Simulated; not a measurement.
# Cr2Au2Eu2, r2SCAN: a self-consistent calculation at fixed positions

Program: an electronic-structure code (development build), plane waves with its own PAW datasets. The cell is a known structure type with other elements put in, at an estimated volume. It was generated, and needn't be a real material.

## Input

Lengths are in Å, energies in eV and positions fractional. Keys for the starting density, mixing and convergence are left out.

```yaml
crystal:
  lattice:
    - [2.18055, 3.776821, 0.0]
    - [-2.18055, 3.776821, 0.0]
    - [0.0, 0.0, 7.926386]
  atoms:
    - { symbol: Cr, position: [0.3333, 0.3334, 0.25] }
    - { symbol: Cr, position: [0.6666, 0.6667, 0.75] }
    - { symbol: Au, position: [0.3333, 0.3334, 0.75] }
    - { symbol: Au, position: [0.6666, 0.6667, 0.25] }
    - { symbol: Eu, position: [0.0, 0.0, 0.0] }
    - { symbol: Eu, position: [0.0, 0.0, 0.5] }
kpoints:
  mp_grid: { grid: [5, 5, 3], shift: [0.0, 0.0, 0.0] }
magnetization:
  spin_polarized: false
scf:
  occupations: { method: gaussian, width: 0.0974 }
  lower_state_search: standard
hamiltonian:
  pseudopotentials: { kind: paw }
  xc: r2scan
basis:
  ecutwfc: 500
```

## Result

- Free energy: -50635.5365 eV per cell, -8439.2561 eV per atom (its zero depends on the PAW datasets)
- Energy extrapolated to zero smearing: -50635.5142 eV per cell
- Valence electrons: 100
- k-points at the start of the run: 18
- Spin: not polarised

Electrons near each atom are the smooth valence density's integral over a sphere (radii in Å: Cr 1.40, Au 1.40, Eu 1.40). The spheres may overlap, only waves up to 11 Å⁻¹ are summed, and the values aren't ionic charges.

| Atom | Electrons |
|---|---|
| Cr 1 | 13.35 |
| Cr 2 | 13.35 |
| Au 3 | 18.09 |
| Au 4 | 18.09 |
| Eu 5 | 14.68 |
| Eu 6 | 14.68 |

Long-wave Fourier components of the smooth valence density, as its integral over the cell times exp(-iG·r), in electrons:

| h k l | d, Å | Re | Im |
|---|---|---|---|
| 0 0 2 | 3.963 | -26.8 | 0.00 |
| 0 1 0 | 3.777 | -1.68 | 0.01 |
| 1 0 0 | 3.777 | -1.68 | -0.01 |
| 1 1 0 | 3.777 | -1.67 | 0.00 |
| 0 1 1 | 3.410 | 4.92 | 0.00 |
| 0 1 -1 | 3.410 | -4.92 | 0.00 |
| 1 0 1 | 3.410 | 4.92 | 0.00 |
| 1 0 -1 | 3.410 | -4.92 | 0.00 |
| 1 1 1 | 3.409 | -4.93 | 0.00 |
| 1 1 -1 | 3.409 | 4.93 | 0.00 |
| 0 1 2 | 2.734 | 36.9 | -0.01 |
| 0 1 -2 | 2.734 | 36.9 | -0.01 |
| 1 0 2 | 2.734 | 36.9 | 0.01 |
| 1 0 -2 | 2.734 | 36.9 | 0.01 |

This state isn't known to be the ground state.
